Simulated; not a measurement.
# Rh3Pa, PBE: a self-consistent calculation at fixed positions

Program: an electronic-structure code (development build), plane waves with its own PAW datasets. The cell is disordered. It was generated, and needn't be a real material.

## Input

Lengths are in Å, energies in eV and positions fractional. Keys for the starting density, mixing and convergence are left out.

```yaml
crystal:
  lattice:
    - [4.466484, 0.24314, -0.614372]
    - [0.306894, 3.657863, -0.838642]
    - [-0.299594, -0.184876, 4.28442]
  atoms:
    - { symbol: Rh, position: [0.403236, 0.622603, 0.492159] }
    - { symbol: Rh, position: [0.919745, 0.827524, 0.646141] }
    - { symbol: Rh, position: [0.994792, 0.388924, 0.070806] }
    - { symbol: Pa, position: [0.557928, 0.983937, 0.102522] }
kpoints:
  mp_grid: { grid: [4, 5, 5], shift: [0.5, 0.0, 0.0] }
magnetization:
  spin_polarized: false
scf:
  occupations: { method: fermi_dirac }
  lower_state_search: "off"
hamiltonian:
  pseudopotentials: { kind: paw }
  xc: pbe
basis:
  ecutwfc: 420
```

## Result

- Free energy: -32856.2963 eV per cell, -8214.0741 eV per atom (its zero depends on the PAW datasets)
- Energy extrapolated to zero smearing: -32856.2431 eV per cell
- Valence electrons: 64
- k-points at the start of the run: 50
- Spin: not polarised

Electrons near each atom are the smooth valence density's integral over a sphere (radii in Å: Rh 1.40, Pa 1.40). The spheres may overlap, only waves up to 11 Å⁻¹ are summed, and the values aren't ionic charges.

| Atom | Electrons |
|---|---|
| Rh 1 | 16.92 |
| Rh 2 | 16.79 |
| Rh 3 | 16.73 |
| Pa 4 | 10.17 |

Long-wave Fourier components of the smooth valence density, as its integral over the cell times exp(-iG·r), in electrons:

| h k l | d, Å | Re | Im |
|---|---|---|---|
| 1 0 0 | 4.389 | 6.97 | 2.10 |
| 0 0 1 | 4.079 | -3.44 | -0.28 |
| 0 1 0 | 3.602 | -6.17 | 12.1 |
| 1 0 -1 | 3.281 | 13.1 | -1.49 |
| 0 1 -1 | 3.102 | 11.2 | -24.6 |
| 1 1 0 | 2.955 | -2.07 | 2.94 |
| 1 1 -1 | 2.860 | -9.71 | -15.0 |
| 1 0 1 | 2.761 | 5.81 | 9.52 |
| 1 -1 0 | 2.641 | -0.89 | 11.7 |
| 0 1 1 | 2.422 | -7.91 | -10.8 |
| 1 -1 1 | 2.297 | -6.54 | 9.56 |
| 2 0 0 | 2.194 | 15.9 | 12.7 |
| 1 -1 -1 | 2.144 | -18.0 | -8.40 |
| 1 1 1 | 2.099 | -20.8 | -4.17 |

This state isn't known to be the ground state.
